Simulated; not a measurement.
# Se2W, a composed functional: a self-consistent calculation at fixed positions

Program: an electronic-structure code (development build), plane waves with its own PAW datasets. The cell is a known structure type with other elements put in, at an estimated volume. It was generated, and needn't be a real material.

## Input

Lengths are in Å, energies in eV and positions fractional. Keys for the starting density, mixing and convergence are left out.

```yaml
crystal:
  lattice:
    - [3.34335, 0.0, 0.0]
    - [-1.671675, 2.895431, 0.0]
    - [-1.671675, 0.965144, 6.564829]
  atoms:
    - { symbol: Se, position: [0.7497, 0.2503, 0.249] }
    - { symbol: W, position: [0.3333, 0.6667, 0.0] }
    - { symbol: Se, position: [0.5833, 0.4167, 0.75] }
kpoints:
  mp_grid: { grid: [4, 4, 2], shift: [0, 0, 0] }
magnetization:
  spin_polarized: false
scf:
  occupations: { method: cold, width: 0.2744 }
hamiltonian:
  pseudopotentials: { kind: paw }
  xc:
    exchange: pbe
    correlation: pbe
    exx: { coeff: 0.269, omega: 0.208 }
basis:
  ecutwfc: 420
```

## Result

The hybrid ran on the mesh above. Its free energy and density were then corrected to a 6×6×3 mesh, by adding the change that a PBE run showed between the two meshes.

- Free energy: -21328.8862 eV per cell, -7109.6287 eV per atom (its zero depends on the PAW datasets)
- Valence electrons: 46
- k-points at the start of the run: 14
- Spin: not polarised

Electrons near each atom are the smooth valence density's integral over a sphere (radii in Å: Se 1.40, W 1.40). The spheres may overlap, only waves up to 11 Å⁻¹ are summed, and the values aren't ionic charges.

| Atom | Electrons |
|---|---|
| Se 1 | 15.25 |
| W 2 | 12.54 |
| Se 3 | 15.24 |

Long-wave Fourier components of the smooth valence density, as its integral over the cell times exp(-iG·r), in electrons:

| h k l | d, Å | Re | Im |
|---|---|---|---|
| 0 0 1 | 6.565 | 12.1 | 0.00 |
| 0 0 2 | 3.282 | -14.9 | -0.14 |
| 1 0 0 | 2.865 | -12.6 | 9.85 |
| 0 1 0 | 2.865 | -12.6 | -9.85 |
| 1 -1 -1 | 2.865 | -12.6 | -9.86 |
| 0 1 1 | 2.778 | -8.47 | -3.24 |
| 1 0 -1 | 2.778 | -8.47 | 3.24 |
| 1 -1 0 | 2.778 | -8.47 | -3.23 |
| 1 0 1 | 2.496 | 1.96 | -13.1 |
| 0 1 -1 | 2.496 | 1.96 | 13.1 |
| 1 -1 -2 | 2.496 | 1.95 | 13.1 |
| 1 0 -2 | 2.333 | 5.18 | -17.9 |
| 0 1 2 | 2.333 | 5.18 | 17.9 |
| 1 -1 1 | 2.333 | 5.18 | 17.9 |

This state isn't known to be the ground state.
